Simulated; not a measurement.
# Fe4C4O12, PBE +U: a self-consistent calculation at fixed positions

Program: an electronic-structure code (development build), plane waves with its own PAW datasets. The cell matches entry 9015604 of the Crystallography Open Database, at 0.988 times its volume per atom.

## Input

Lengths are in Å, energies in eV and positions fractional. Keys for the starting density, mixing and convergence are left out.

```yaml
crystal:
  lattice:
    - [0.0, 2.60124224, 8.8987276]
    - [-2.25273777, -1.30062112, 8.8987276]
    - [2.25273777, -1.30062112, 8.8987276]
  atoms:
    - { symbol: Fe, position: [0.0, 0.0, 0.0], spin: 4.0 }
    - { symbol: Fe, position: [0.5, 0.5, 0.5], spin: 4.0 }
    - { symbol: Fe, position: [0.25, 0.25, 0.25], spin: -4.0 }
    - { symbol: Fe, position: [0.75, 0.75, 0.75], spin: -4.0 }
    - { symbol: C, position: [0.125, 0.125, 0.125] }
    - { symbol: C, position: [0.625, 0.625, 0.625] }
    - { symbol: C, position: [0.375, 0.375, 0.375] }
    - { symbol: C, position: [0.875, 0.875, 0.875] }
    - { symbol: O, position: [0.125, 0.845, 0.405] }
    - { symbol: O, position: [0.625, 0.345, 0.905] }
    - { symbol: O, position: [0.405, 0.125, 0.845] }
    - { symbol: O, position: [0.905, 0.625, 0.345] }
    - { symbol: O, position: [0.345, 0.905, 0.625] }
    - { symbol: O, position: [0.845, 0.405, 0.125] }
    - { symbol: O, position: [0.375, 0.655, 0.095] }
    - { symbol: O, position: [0.875, 0.155, 0.595] }
    - { symbol: O, position: [0.095, 0.375, 0.655] }
    - { symbol: O, position: [0.595, 0.875, 0.155] }
    - { symbol: O, position: [0.155, 0.595, 0.875] }
    - { symbol: O, position: [0.655, 0.095, 0.375] }
kpoints:
  mp_grid: { grid: [5, 5, 5], shift: [0.5, 0.5, 0.5] }
magnetization:
  spin_polarized: true
scf:
  occupations: { method: fermi_dirac, width: 0.0142 }
hamiltonian:
  pseudopotentials: { kind: paw }
  xc: pbe
  hubbard:
    projectors: atomic
    sites: [{ species: Fe, l: d, u: 3.77, j: 0.62 }]
basis:
  ecutwfc: 420
```

## Result

- Free energy: -25720.1009 eV per cell, -1286.0050 eV per atom (its zero depends on the PAW datasets)
- Energy extrapolated to zero smearing: -25720.1009 eV per cell
- Valence electrons: 152
- k-points at the start of the run: 63 (the crystal's symmetry wasn't imposed)
- Spin: collinear
- Total spin moment of the cell: about 0.0 μB

Electrons near each atom are the smooth valence density's integral over a sphere (radii in Å: Fe 1.40, C 1.06, O 0.95). The spheres may overlap, only waves up to 11 Å⁻¹ are summed, and the values aren't ionic charges. The spin moments are the program's own, from other spheres that don't overlap.

| Atom | Electrons | Spin moment, μB |
|---|---|---|
| Fe 1 | 16.26 | 3.25 |
| Fe 2 | 16.26 | 3.25 |
| Fe 3 | 16.26 | -3.25 |
| Fe 4 | 16.26 | -3.25 |
| C 5 | 6.31 | 0.00 |
| C 6 | 6.31 | 0.00 |
| C 7 | 6.31 | 0.00 |
| C 8 | 6.31 | 0.00 |
| O 9 | 6.11 | 0.01 |
| O 10 | 6.11 | 0.01 |
| O 11 | 6.11 | -0.01 |
| O 12 | 6.11 | -0.01 |
| O 13 | 6.11 | 0.00 |
| O 14 | 6.11 | 0.00 |
| O 15 | 6.11 | 0.01 |
| O 16 | 6.11 | 0.01 |
| O 17 | 6.11 | -0.01 |
| O 18 | 6.11 | -0.01 |
| O 19 | 6.11 | 0.00 |
| O 20 | 6.11 | 0.00 |

Long-wave Fourier components of the smooth valence density, as its integral over the cell times exp(-iG·r), in electrons:

| h k l | d, Å | Re | Im |
|---|---|---|---|
| 0 1 1 | 3.745 | -0.09 | 0.00 |
| 1 0 1 | 3.745 | 0.09 | 0.00 |
| 2 1 1 | 3.368 | 27.1 | 0.00 |
| 1 2 1 | 3.368 | 27.1 | 0.00 |
| 1 1 2 | 3.368 | 27.3 | 0.00 |
| 2 3 3 | 2.536 | 57.7 | 0.00 |
| 3 3 2 | 2.536 | 57.3 | 0.00 |
| 3 2 3 | 2.536 | 57.7 | 0.00 |
| 1 0 -1 | 2.253 | 24.5 | 0.00 |
| 1 -1 0 | 2.253 | 24.3 | 0.00 |
| 0 1 -1 | 2.253 | 24.5 | 0.00 |
| 4 4 4 | 2.225 | -9.89 | 0.00 |
| 4 3 3 | 2.203 | 0.14 | 0.00 |
| 3 4 3 | 2.203 | -0.14 | 0.00 |

This state isn't known to be the ground state.
